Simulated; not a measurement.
# Cu3AuSe4, a composed functional: a self-consistent calculation at fixed positions

Program: an electronic-structure code (development build), plane waves with its own PAW datasets. The cell is a known structure type with other elements put in, then strained and with its atoms displaced. It was generated, and needn't be a real material.

## Input

Lengths are in Å, energies in eV and positions fractional. Keys for the starting density, mixing and convergence are left out.

```yaml
crystal:
  lattice:
    - [-0.032664, 5.455264, 0.057295]
    - [5.328861, -0.032664, 0.015525]
    - [2.632631, 2.654217, -5.334366]
  atoms:
    - { symbol: Cu, position: [0.528365, 0.497148, 0.986151] }
    - { symbol: Au, position: [0.991529, 0.007553, 0.004862] }
    - { symbol: Se, position: [0.620386, 0.610128, 0.255872] }
    - { symbol: Se, position: [0.374771, 0.86348, 0.727622] }
    - { symbol: Se, position: [0.146176, 0.156674, 0.251316] }
    - { symbol: Se, position: [0.872414, 0.389057, 0.724044] }
    - { symbol: Cu, position: [0.741673, 0.265414, 0.507476] }
    - { symbol: Cu, position: [0.23558, 0.714319, 0.529989] }
kpoints:
  mp_grid: { grid: [4, 4, 4], shift: [0.0, 0.0, 0.5] }
magnetization:
  spin_polarized: false
scf:
  occupations: { method: fermi_dirac }
  lower_state_search: "off"
hamiltonian:
  pseudopotentials: { kind: paw }
  xc: { exchange: { rpw86: 0.47, pbe: 0.53 }, correlation: lyp }
basis:
  ecutwfc: 420
```

## Result

- Free energy: -55026.6950 eV per cell, -6878.3369 eV per atom (its zero depends on the PAW datasets)
- Energy extrapolated to zero smearing: -55026.6079 eV per cell
- Valence electrons: 140
- k-points at the start of the run: 32
- Spin: not polarised

Electrons near each atom are the smooth valence density's integral over a sphere (radii in Å: Cu 1.40, Au 1.40, Se 1.40). The spheres may overlap, only waves up to 11 Å⁻¹ are summed, and the values aren't ionic charges.

| Atom | Electrons |
|---|---|
| Cu 1 | 18.94 |
| Au 2 | 18.07 |
| Se 3 | 15.32 |
| Se 4 | 15.36 |
| Se 5 | 15.20 |
| Se 6 | 15.61 |
| Cu 7 | 19.09 |
| Cu 8 | 19.14 |

Long-wave Fourier components of the smooth valence density, as its integral over the cell times exp(-iG·r), in electrons:

| h k l | d, Å | Re | Im |
|---|---|---|---|
| 0 0 1 | 5.370 | -5.77 | 4.73 |
| 1 0 0 | 4.905 | -2.27 | 2.54 |
| 1 0 1 | 4.822 | -1.08 | 2.75 |
| 0 1 0 | 4.785 | -11.3 | -2.46 |
| 0 1 1 | 4.762 | -1.82 | -1.94 |
| 1 -1 0 | 3.835 | -2.10 | -2.36 |
| 1 1 1 | 3.788 | -1.54 | 4.77 |
| 1 -1 -1 | 3.136 | 58.1 | 45.6 |
| 1 1 0 | 3.124 | 53.3 | -42.2 |
| 1 -1 1 | 3.105 | 58.6 | -47.9 |
| 1 1 2 | 3.068 | 52.4 | 39.0 |
| 1 0 -1 | 3.022 | -3.61 | 2.75 |
| 0 1 -1 | 2.980 | 7.68 | 0.65 |
| 1 0 2 | 2.964 | -4.98 | 0.97 |

This state isn't known to be the ground state.
